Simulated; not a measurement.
# TiNi, r2SCAN +U: a self-consistent calculation at fixed positions

Program: an electronic-structure code (development build), plane waves with its own PAW datasets. The cell is a known structure type with other elements put in, at an estimated volume. It was generated, and needn't be a real material.

## Input

Lengths are in Å, energies in eV and positions fractional. Keys for the starting density, mixing and convergence are left out.

```yaml
crystal:
  lattice:
    - [3.015237, 0.0, 0.0]
    - [0.0, 3.015237, 0.0]
    - [0.0, 0.0, 2.742521]
  atoms:
    - { symbol: Ti, position: [0.5, 0.5, 0.5] }
    - { symbol: Ni, position: [0.0, 0.0, 0.0] }
kpoints:
  mp_grid: { grid: [6, 6, 7], shift: [0.0, 0.0, 0.0] }
magnetization:
  spin_polarized: false
scf:
  occupations: { method: cold, width: 0.1428 }
  lower_state_search: "off"
hamiltonian:
  pseudopotentials: { kind: paw }
  xc: r2scan
  hubbard:
    projectors: all-electron-ortho-atomic
    sites: [{ species: Ni, l: d, u_eff: 4.83 }]
basis:
  ecutwfc: 500
```

## Result

- Free energy: -8347.8511 eV per cell, -4173.9256 eV per atom (its zero depends on the PAW datasets)
- Energy extrapolated to zero smearing: -8347.8494 eV per cell
- Valence electrons: 30
- k-points at the start of the run: 40
- Spin: not polarised

Electrons near each atom are the smooth valence density's integral over a sphere (radii in Å: Ti 1.40, Ni 1.38). The spheres may overlap, only waves up to 11 Å⁻¹ are summed, and the values aren't ionic charges.

| Atom | Electrons |
|---|---|
| Ti 1 | 11.20 |
| Ni 2 | 18.14 |

Eigenvalues of the Hubbard occupation matrices (for one spin):

- Ni 2 3d: 0.89 0.90 0.90 0.91 0.91

Long-wave Fourier components of the smooth valence density, as its integral over the cell times exp(-iG·r), in electrons:

| h k l | d, Å | Re | Im |
|---|---|---|---|
| 0 1 0 | 3.015 | 6.46 | 0.00 |
| 1 0 0 | 3.015 | 6.46 | 0.00 |
| 0 0 1 | 2.743 | 6.43 | 0.00 |
| 1 1 0 | 2.132 | 16.3 | 0.00 |
| 1 -1 0 | 2.132 | 16.3 | 0.00 |
| 0 1 1 | 2.029 | 15.5 | 0.00 |
| 0 1 -1 | 2.029 | 15.5 | 0.00 |
| 1 0 1 | 2.029 | 15.5 | 0.00 |
| 1 0 -1 | 2.029 | 15.5 | 0.00 |
| 1 1 1 | 1.683 | 5.15 | 0.00 |
| 1 1 -1 | 1.683 | 5.15 | 0.00 |
| 1 -1 1 | 1.683 | 5.15 | 0.00 |
| 1 -1 -1 | 1.683 | 5.15 | 0.00 |
| 0 2 0 | 1.508 | 10.9 | 0.00 |

This state isn't known to be the ground state.
